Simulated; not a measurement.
# Pb2SeOs2, PBE: a self-consistent calculation at fixed positions

Program: an electronic-structure code (development build), plane waves with its own PAW datasets. The cell is a known structure type with other elements put in, at an estimated volume. It was generated, and needn't be a real material.

## Input

Lengths are in Å, energies in eV and positions fractional. Keys for the starting density, mixing and convergence are left out.

```yaml
crystal:
  lattice:
    - [0.0, 4.398685, 0.0]
    - [4.398685, 0.0, 0.0]
    - [2.199343, 2.199343, -5.518082]
  atoms:
    - { symbol: Pb, position: [0.378, 0.378, 0.244] }
    - { symbol: Pb, position: [0.622, 0.622, 0.756] }
    - { symbol: Se, position: [0.0, 0.0, 0.0] }
    - { symbol: Os, position: [0.75, 0.25, 0.5] }
    - { symbol: Os, position: [0.25, 0.75, 0.5] }
kpoints:
  mp_grid: { grid: [5, 5, 3], shift: [0.5, 0.5, 0.5] }
magnetization:
  spin_polarized: false
scf:
  occupations: { method: fermi_dirac, width: 0.0112 }
  lower_state_search: "off"
hamiltonian:
  pseudopotentials: { kind: paw }
  xc: pbe
basis:
  ecutwfc: 420
```

## Result

- Free energy: -52043.5686 eV per cell, -10408.7137 eV per atom (its zero depends on the PAW datasets)
- Energy extrapolated to zero smearing: -52043.5670 eV per cell
- Valence electrons: 76
- k-points at the start of the run: 24
- Spin: not polarised

Electrons near each atom are the smooth valence density's integral over a sphere (radii in Å: Pb 1.40, Se 1.40, Os 1.40). The spheres may overlap, only waves up to 11 Å⁻¹ are summed, and the values aren't ionic charges.

| Atom | Electrons |
|---|---|
| Pb 1 | 12.46 |
| Pb 2 | 12.46 |
| Se 3 | 14.66 |
| Os 4 | 14.83 |
| Os 5 | 14.83 |

Long-wave Fourier components of the smooth valence density, as its integral over the cell times exp(-iG·r), in electrons:

| h k l | d, Å | Re | Im |
|---|---|---|---|
| 0 0 1 | 5.518 | -11.8 | 0.00 |
| 0 1 0 | 4.086 | -1.21 | 0.00 |
| 0 1 1 | 4.086 | -1.21 | 0.00 |
| 1 0 0 | 4.086 | -1.21 | 0.00 |
| 1 0 1 | 4.086 | -1.21 | 0.00 |
| 1 -1 0 | 3.110 | 7.71 | 0.00 |
| 1 1 1 | 3.110 | 7.69 | 0.00 |
| 0 1 2 | 2.822 | 19.7 | 0.00 |
| 0 1 -1 | 2.822 | 19.7 | 0.00 |
| 1 0 2 | 2.822 | 19.7 | 0.00 |
| 1 0 -1 | 2.822 | 19.7 | 0.00 |
| 0 0 2 | 2.759 | 13.3 | 0.00 |
| 1 -1 1 | 2.709 | 26.8 | 0.00 |
| 1 -1 -1 | 2.709 | 26.8 | 0.00 |

This state isn't known to be the ground state.
